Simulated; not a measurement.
# Cl8Sc2Li2, r2SCAN: a self-consistent calculation at fixed positions

Program: an electronic-structure code (development build), plane waves with its own PAW datasets. The cell is a known structure type with other elements put in, at an estimated volume. It was generated, and needn't be a real material.

## Input

Lengths are in Å, energies in eV and positions fractional. Keys for the starting density, mixing and convergence are left out.

```yaml
crystal:
  lattice:
    - [0.0, 6.169873, 0.0]
    - [6.169873, 0.0, 0.0]
    - [3.084936, 3.084936, -6.240359]
  atoms:
    - { symbol: Cl, position: [0.119, 0.3324, 0.914] }
    - { symbol: Cl, position: [0.8324, 0.967, 0.414] }
    - { symbol: Cl, position: [0.467, 0.7536, 0.914] }
    - { symbol: Cl, position: [0.2536, 0.619, 0.414] }
    - { symbol: Cl, position: [0.881, 0.6676, 0.086] }
    - { symbol: Cl, position: [0.1676, 0.033, 0.586] }
    - { symbol: Cl, position: [0.533, 0.2464, 0.086] }
    - { symbol: Cl, position: [0.7464, 0.381, 0.586] }
    - { symbol: Sc, position: [0.875, 0.625, 0.75] }
    - { symbol: Sc, position: [0.125, 0.375, 0.25] }
    - { symbol: Li, position: [0.375, 0.125, 0.75] }
    - { symbol: Li, position: [0.625, 0.875, 0.25] }
kpoints:
  mp_grid: { grid: [3, 3, 3], shift: [0.0, 0.0, 0.5] }
magnetization:
  spin_polarized: false
scf:
  occupations: { method: fermi_dirac }
  lower_state_search: "off"
hamiltonian:
  pseudopotentials: { kind: paw }
  xc: r2scan
basis:
  ecutwfc: 500
```

## Result

- Free energy: -13385.7188 eV per cell, -1115.4766 eV per atom (its zero depends on the PAW datasets)
- Energy extrapolated to zero smearing: -13385.7188 eV per cell
- Valence electrons: 84
- k-points at the start of the run: 6
- Spin: not polarised

Electrons near each atom are the smooth valence density's integral over a sphere (radii in Å: Cl 1.28, Sc 1.40, Li 1.40). The spheres may overlap, only waves up to 11 Å⁻¹ are summed, and the values aren't ionic charges.

| Atom | Electrons |
|---|---|
| Cl 1 | 6.30 |
| Cl 2 | 6.30 |
| Cl 3 | 6.30 |
| Cl 4 | 6.30 |
| Cl 5 | 6.30 |
| Cl 6 | 6.30 |
| Cl 7 | 6.30 |
| Cl 8 | 6.30 |
| Sc 9 | 9.31 |
| Sc 10 | 9.31 |
| Li 11 | 2.98 |
| Li 12 | 2.98 |

Long-wave Fourier components of the smooth valence density, as its integral over the cell times exp(-iG·r), in electrons:

| h k l | d, Å | Re | Im |
|---|---|---|---|
| 0 1 1 | 5.531 | -11.6 | 0.00 |
| 1 0 1 | 5.531 | -11.6 | 0.00 |
| 0 1 0 | 5.531 | -11.6 | 0.00 |
| 1 0 0 | 5.531 | 11.6 | 0.00 |
| 1 -1 1 | 3.576 | 15.9 | 0.00 |
| 1 -1 -1 | 3.576 | -15.9 | 0.00 |
| 1 1 0 | 3.576 | -15.9 | 0.00 |
| 1 1 2 | 3.576 | 15.9 | 0.00 |
| 0 1 2 | 3.449 | -1.56 | 0.00 |
| 0 1 -1 | 3.449 | -1.56 | 0.00 |
| 1 0 2 | 3.449 | 1.56 | 0.00 |
| 1 0 -1 | 3.449 | -1.56 | 0.00 |
| 0 0 2 | 3.120 | -2.52 | 0.00 |
| 0 2 1 | 3.085 | -5.03 | 0.00 |

This state isn't known to be the ground state.
